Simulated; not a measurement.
# Zr2Si2Se2, r2SCAN with spin-orbit coupling: a self-consistent calculation at fixed positions

Program: an electronic-structure code (development build), plane waves with its own PAW datasets. The cell is a known structure type with other elements put in, then strained and with its atoms displaced. It was generated, and needn't be a real material.

## Input

Lengths are in Å, energies in eV and positions fractional. Keys for the starting density, mixing and convergence are left out.

```yaml
crystal:
  lattice:
    - [3.49574, 0.009666, -0.011548]
    - [0.009666, 3.452765, -0.000274]
    - [-0.026468, -0.000629, 7.918826]
  atoms:
    - { symbol: Zr, position: [0.005857, 0.513375, 0.257353] }
    - { symbol: Zr, position: [0.503335, 0.991571, 0.749201] }
    - { symbol: Si, position: [0.019275, 0.003202, 0.004695] }
    - { symbol: Si, position: [0.51304, 0.483689, 0.978884] }
    - { symbol: Se, position: [0.968801, 0.492998, 0.592254] }
    - { symbol: Se, position: [0.476846, 0.962284, 0.402542] }
kpoints:
  mp_grid: { grid: [5, 5, 3], shift: [0.5, 0.0, 0.5] }
magnetization:
  noncollinear: true
  spin_orbit: true
scf:
  occupations: { method: gaussian, width: 0.0122 }
hamiltonian:
  pseudopotentials: { kind: paw_fr }
  xc: r2scan
basis:
  ecutwfc: 500
```

## Result

- Free energy: -20612.3968 eV per cell, -3435.3995 eV per atom (its zero depends on the PAW datasets)
- Energy extrapolated to zero smearing: -20612.3968 eV per cell
- Valence electrons: 64
- k-points at the start of the run: 38
- Spin: spinor wavefunctions, with every site's spin moment under 0.01 μB

Electrons near each atom are the smooth valence density's integral over a sphere (radii in Å: Zr 1.40, Si 1.40, Se 1.40). The spheres may overlap, only waves up to 11 Å⁻¹ are summed, and the values aren't ionic charges.

| Atom | Electrons |
|---|---|
| Zr 1 | 10.36 |
| Zr 2 | 10.41 |
| Si 3 | 3.92 |
| Si 4 | 3.96 |
| Se 5 | 15.38 |
| Se 6 | 15.41 |

Long-wave Fourier components of the smooth valence density, as the integral over the cell of the density times exp(-iG·r), in electrons:

| h k l | d, Å | Re | Im |
|---|---|---|---|
| 0 0 1 | 7.919 | -18.6 | -0.04 |
| 0 0 2 | 3.959 | -2.35 | 1.35 |
| 1 0 0 | 3.496 | -0.14 | 0.41 |
| 0 1 0 | 3.453 | -0.28 | 3.01 |
| 1 0 -1 | 3.206 | 2.18 | -0.08 |
| 1 0 1 | 3.190 | -2.96 | -0.97 |
| 0 1 -1 | 3.165 | -1.28 | -1.84 |
| 0 1 1 | 3.165 | 2.77 | -2.05 |
| 0 0 3 | 2.640 | 6.34 | 0.40 |
| 1 0 -2 | 2.629 | -2.55 | 18.4 |
| 1 0 2 | 2.612 | 3.77 | -17.6 |
| 0 1 -2 | 2.602 | 1.92 | -17.6 |
| 0 1 2 | 2.602 | -3.31 | 17.2 |
| 1 1 0 | 2.463 | -26.0 | -5.43 |

This state isn't known to be the ground state.
